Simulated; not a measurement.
# BiSi2Co2, r2SCAN: a self-consistent calculation at fixed positions

Program: an electronic-structure code (development build), plane waves with its own PAW datasets. The cell is a known structure type with other elements put in, then strained and with its atoms displaced. It was generated, and needn't be a real material.

## Input

Lengths are in Å, energies in eV and positions fractional. Keys for the starting density, mixing and convergence are left out.

```yaml
crystal:
  lattice:
    - [-0.018739, 3.996254, -0.008985]
    - [3.892634, -0.018739, -0.019785]
    - [1.961765, 2.000028, -4.98634]
  atoms:
    - { symbol: Bi, position: [0.994164, 0.02011, 0.996698] }
    - { symbol: Si, position: [0.378611, 0.397843, 0.245732] }
    - { symbol: Si, position: [0.616292, 0.620685, 0.763398] }
    - { symbol: Co, position: [0.769739, 0.265167, 0.506504] }
    - { symbol: Co, position: [0.243708, 0.750551, 0.492463] }
kpoints:
  mp_grid: { grid: [5, 5, 4], shift: [0.0, 0.5, 0.0] }
magnetization:
  spin_polarized: false
scf:
  occupations: { method: fermi_dirac }
  lower_state_search: "off"
hamiltonian:
  pseudopotentials: { kind: paw }
  xc: r2scan
basis:
  ecutwfc: 500
```

## Result

- Free energy: -23951.5003 eV per cell, -4790.3001 eV per atom (its zero depends on the PAW datasets)
- Energy extrapolated to zero smearing: -23951.4491 eV per cell
- Valence electrons: 57
- k-points at the start of the run: 51
- Spin: not polarised

Electrons near each atom are the smooth valence density's integral over a sphere (radii in Å: Bi 1.40, Si 1.40, Co 1.39). The spheres may overlap, only waves up to 11 Å⁻¹ are summed, and the values aren't ionic charges.

| Atom | Electrons |
|---|---|
| Bi 1 | 12.78 |
| Si 2 | 3.73 |
| Si 3 | 3.67 |
| Co 4 | 16.90 |
| Co 5 | 16.90 |

Long-wave Fourier components of the smooth valence density, as its integral over the cell times exp(-iG·r), in electrons:

| h k l | d, Å | Re | Im |
|---|---|---|---|
| 0 0 1 | 4.972 | -18.5 | 0.13 |
| 1 0 1 | 3.714 | 3.52 | 0.72 |
| 1 0 0 | 3.702 | 9.26 | 0.21 |
| 0 1 1 | 3.637 | 9.56 | -0.90 |
| 0 1 0 | 3.612 | 5.47 | -0.97 |
| 1 -1 0 | 2.802 | -15.5 | 1.15 |
| 1 1 1 | 2.775 | -14.9 | 1.50 |
| 1 0 2 | 2.557 | 11.2 | 0.34 |
| 1 0 -1 | 2.545 | 6.35 | 0.18 |
| 0 1 2 | 2.536 | 4.08 | -0.51 |
| 0 1 -1 | 2.511 | 6.95 | -0.95 |
| 0 0 2 | 2.486 | 27.8 | 0.47 |
| 1 -1 -1 | 2.445 | 28.4 | 0.94 |
| 1 -1 1 | 2.437 | 28.3 | 1.33 |

This state isn't known to be the ground state.
